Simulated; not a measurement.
# N2Pd2I2, BLYP with spin-orbit coupling: a self-consistent calculation at fixed positions

Program: an electronic-structure code (development build), plane waves with its own PAW datasets. The cell is a known structure type with other elements put in, then strained and with its atoms displaced. It was generated, and needn't be a real material.

## Input

Lengths are in Å, energies in eV and positions fractional. Keys for the starting density, mixing and convergence are left out.

```yaml
crystal:
  lattice:
    - [4.00949, -0.005749, 0.0142]
    - [-0.005749, 3.894373, -0.029957]
    - [0.032223, -0.067981, 9.045506]
  atoms:
    - { symbol: "N", position: [0.013847, 0.017068, 0.998748] }
    - { symbol: "N", position: [0.486021, 0.499017, 0.002772] }
    - { symbol: Pd, position: [0.972219, 0.482964, 0.136923], spin: 1, spin_axis: [0.00356, -0.00752, 0.99997] }
    - { symbol: Pd, position: [0.518918, 0.018518, 0.871061], spin: 1, spin_axis: [0.00356, -0.00752, 0.99997] }
    - { symbol: I, position: [0.988966, 0.523167, 0.672812] }
    - { symbol: I, position: [0.49133, 0.014326, 0.326658] }
kpoints:
  mp_grid: { grid: [5, 5, 2], shift: [0.0, 0.5, 0.0] }
magnetization:
  noncollinear: true
  spin_orbit: true
scf:
  occupations: { method: methfessel_paxton, width: 0.0294 }
hamiltonian:
  pseudopotentials: { kind: paw_fr }
  xc: blyp
basis:
  ecutwfc: 420
```

## Result

- Free energy: -29811.5270 eV per cell, -4968.5878 eV per atom (its zero depends on the PAW datasets)
- Energy extrapolated to zero smearing: -29811.5269 eV per cell
- Valence electrons: 80
- k-points at the start of the run: 50
- Spin: spinor wavefunctions
- Total spin moment of the cell: about (0.1, 0.0, 0.0) μB

Electrons near each atom are the smooth valence density's integral over a sphere (radii in Å: N 1.02, Pd 1.40, I 1.40). The spheres may overlap, only waves up to 11 Å⁻¹ are summed, and the values aren't ionic charges. The spin moments are the program's own, under a smooth weight round each atom that overlaps its neighbours', so an atom can show some of a neighbour's spin and they needn't add up to the total.

| Atom | Electrons | Spin moment (x, y, z), μB |
|---|---|---|
| N 1 | 4.38 | 0.00, 0.00, -0.01 |
| N 2 | 4.38 | 0.03, 0.00, 0.01 |
| Pd 3 | 16.93 | 0.01, 0.00, 0.00 |
| Pd 4 | 16.94 | 0.01, 0.00, 0.00 |
| I 5 | 14.99 | 0.01, 0.00, -0.01 |
| I 6 | 14.99 | 0.01, 0.00, 0.00 |

Long-wave Fourier components of the smooth valence density, as its integral over the cell times exp(-iG·r), in electrons:

| h k l | d, Å | Re | Im |
|---|---|---|---|
| 0 0 1 | 9.044 | 17.6 | -0.64 |
| 0 0 2 | 4.522 | -9.51 | 0.00 |
| 1 0 0 | 4.009 | -0.12 | 3.54 |
| 0 1 0 | 3.894 | 0.04 | -2.80 |
| 1 0 1 | 3.675 | -1.27 | 3.41 |
| 1 0 -1 | 3.656 | 0.11 | 0.22 |
| 0 1 -1 | 3.596 | 2.82 | -1.54 |
| 0 1 1 | 3.557 | -1.92 | -3.73 |
| 0 0 3 | 3.015 | 8.09 | 1.40 |
| 1 0 2 | 3.011 | 0.57 | -40.2 |
| 1 0 -2 | 2.990 | -2.70 | 38.0 |
| 0 1 -2 | 2.973 | -1.04 | -39.5 |
| 0 1 2 | 2.929 | 3.06 | 38.3 |
| 1 -1 0 | 2.797 | -34.3 | -3.77 |

This state isn't known to be the ground state.
